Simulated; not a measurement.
# Co4Fe4, r2SCAN: a self-consistent calculation at fixed positions

Program: an electronic-structure code (development build), plane waves with its own PAW datasets. The cell is strained, with displaced atoms. It was generated, and needn't be a real material.

## Input

Lengths are in Å, energies in eV and positions fractional. Keys for the starting density, mixing and convergence are left out.

```yaml
crystal:
  lattice:
    - [5.782664, 0.007559, -0.006967]
    - [0.007559, 5.776762, -0.001707]
    - [-0.003484, -0.000854, 2.879016]
  atoms:
    - { symbol: Co, position: [0.994704, 0.957516, 0.013873] }
    - { symbol: Co, position: [0.025776, 0.548352, 0.025243] }
    - { symbol: Co, position: [0.525369, 0.047605, 0.020151] }
    - { symbol: Co, position: [0.512682, 0.525259, 0.955961] }
    - { symbol: Fe, position: [0.3017, 0.229265, 0.472928] }
    - { symbol: Fe, position: [0.242533, 0.769216, 0.484713] }
    - { symbol: Fe, position: [0.75399, 0.25023, 0.471058] }
    - { symbol: Fe, position: [0.760794, 0.755018, 0.487277] }
kpoints:
  mp_grid: { grid: [3, 3, 6], shift: [0.5, 0.5, 0.0] }
magnetization:
  spin_polarized: false
scf:
  occupations: { method: gaussian, width: 0.0235 }
  lower_state_search: "off"
hamiltonian:
  pseudopotentials: { kind: paw }
  xc: r2scan
basis:
  ecutwfc: 500
```

## Result

- Free energy: -38459.8146 eV per cell, -4807.4768 eV per atom (its zero depends on the PAW datasets)
- Energy extrapolated to zero smearing: -38459.8106 eV per cell
- Valence electrons: 132
- k-points at the start of the run: 28
- Spin: not polarised

Electrons near each atom are the smooth valence density's integral over a sphere (radii in Å: Co 1.39, Fe 1.40). The spheres may overlap, only waves up to 11 Å⁻¹ are summed, and the values aren't ionic charges.

| Atom | Electrons |
|---|---|
| Co 1 | 17.07 |
| Co 2 | 16.84 |
| Co 3 | 17.18 |
| Co 4 | 16.75 |
| Fe 5 | 15.91 |
| Fe 6 | 16.01 |
| Fe 7 | 15.82 |
| Fe 8 | 15.99 |

Long-wave Fourier components of the smooth valence density, as the integral over the cell of the density times exp(-iG·r), in electrons:

| h k l | d, Å | Re | Im |
|---|---|---|---|
| 1 0 0 | 5.783 | -2.57 | 2.46 |
| 0 1 0 | 5.777 | 3.72 | 6.64 |
| 1 1 0 | 4.092 | 2.26 | 16.2 |
| 1 -1 0 | 4.082 | -1.31 | -14.4 |
| 2 0 0 | 2.891 | 5.70 | -1.17 |
| 0 2 0 | 2.888 | -1.31 | -11.1 |
| 0 0 1 | 2.879 | 4.33 | -7.12 |
| 2 1 0 | 2.588 | 3.70 | 6.27 |
| 1 2 0 | 2.587 | 0.01 | 10.5 |
| 2 -1 0 | 2.583 | -9.17 | 0.45 |
| 1 -2 0 | 2.581 | 1.38 | -10.4 |
| 1 0 -1 | 2.580 | 2.42 | 4.83 |
| 0 1 -1 | 2.577 | -0.80 | 8.70 |
| 0 1 1 | 2.576 | -4.62 | 0.45 |

This state isn't known to be the ground state. Spin polarisation was switched off, and a magnetic state may lie much lower.
